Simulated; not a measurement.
# La2ZnMgO6, PBEsol: a self-consistent calculation at fixed positions

Program: an electronic-structure code (development build), plane waves with its own PAW datasets. The cell is a known structure type with other elements put in, at an estimated volume. It was generated, and needn't be a real material.

## Input

Lengths are in Å, energies in eV and positions fractional. Keys for the starting density, mixing and convergence are left out.

```yaml
crystal:
  lattice:
    - [2.749313, 1.587315, 4.431988]
    - [-2.749313, 1.587315, 4.431988]
    - [0.0, -3.17463, 4.431988]
  atoms:
    - { symbol: La, position: [0.752, 0.752, 0.752] }
    - { symbol: Zn, position: [0.503, 0.503, 0.503] }
    - { symbol: Mg, position: [0.0, 0.0, 0.0] }
    - { symbol: O, position: [0.69, 0.255, 0.789] }
    - { symbol: O, position: [0.789, 0.69, 0.255] }
    - { symbol: O, position: [0.255, 0.789, 0.69] }
    - { symbol: O, position: [0.208, 0.324, 0.735] }
    - { symbol: O, position: [0.735, 0.208, 0.324] }
    - { symbol: O, position: [0.324, 0.735, 0.208] }
    - { symbol: La, position: [0.248, 0.248, 0.248] }
kpoints:
  mp_grid: { grid: [4, 4, 4], shift: [0.5, 0.5, 0.5] }
magnetization:
  spin_polarized: false
scf:
  occupations: { method: cold, width: 0.0321 }
  lower_state_search: "off"
hamiltonian:
  pseudopotentials: { kind: paw }
  xc: pbesol
total_charge: -2
basis:
  ecutwfc: 420
```

## Result

- Free energy: -20865.6035 eV per cell, -2086.5604 eV per atom (its zero depends on the PAW datasets)
- Energy extrapolated to zero smearing: -20865.6035 eV per cell
- Valence electrons: 82
- k-points at the start of the run: 12
- Spin: not polarised

Electrons near each atom are the smooth valence density's integral over a sphere (radii in Å: La 1.40, Zn 1.40, Mg 1.40, O 0.95). The spheres may overlap, only waves up to 11 Å⁻¹ are summed, and the values aren't ionic charges.

| Atom | Electrons |
|---|---|
| La 1 | 8.36 |
| Zn 2 | 13.85 |
| Mg 3 | 10.13 |
| O 4 | 5.78 |
| O 5 | 5.78 |
| O 6 | 5.78 |
| O 7 | 5.77 |
| O 8 | 5.77 |
| O 9 | 5.77 |
| La 10 | 8.32 |

Long-wave Fourier components of the smooth valence density, as its integral over the cell times exp(-iG·r), in electrons:

| h k l | d, Å | Re | Im |
|---|---|---|---|
| 1 0 0 | 4.483 | -3.87 | 0.40 |
| 0 0 1 | 4.483 | -3.87 | 0.40 |
| 0 1 0 | 4.483 | -3.87 | 0.40 |
| 1 1 1 | 4.432 | -5.49 | 0.56 |
| 0 1 1 | 3.871 | 15.2 | 0.28 |
| 1 0 1 | 3.871 | 15.2 | 0.28 |
| 1 1 0 | 3.871 | 15.2 | 0.28 |
| 1 0 -1 | 2.749 | 12.5 | -0.74 |
| 0 1 -1 | 2.749 | 12.5 | 0.74 |
| 1 -1 0 | 2.749 | 12.5 | 0.74 |
| 1 1 2 | 2.726 | 14.3 | -0.07 |
| 1 2 1 | 2.726 | 14.3 | -0.07 |
| 2 1 1 | 2.726 | 14.3 | -0.07 |
| 1 1 -1 | 2.344 | 0.03 | -0.49 |

This state isn't known to be the ground state.
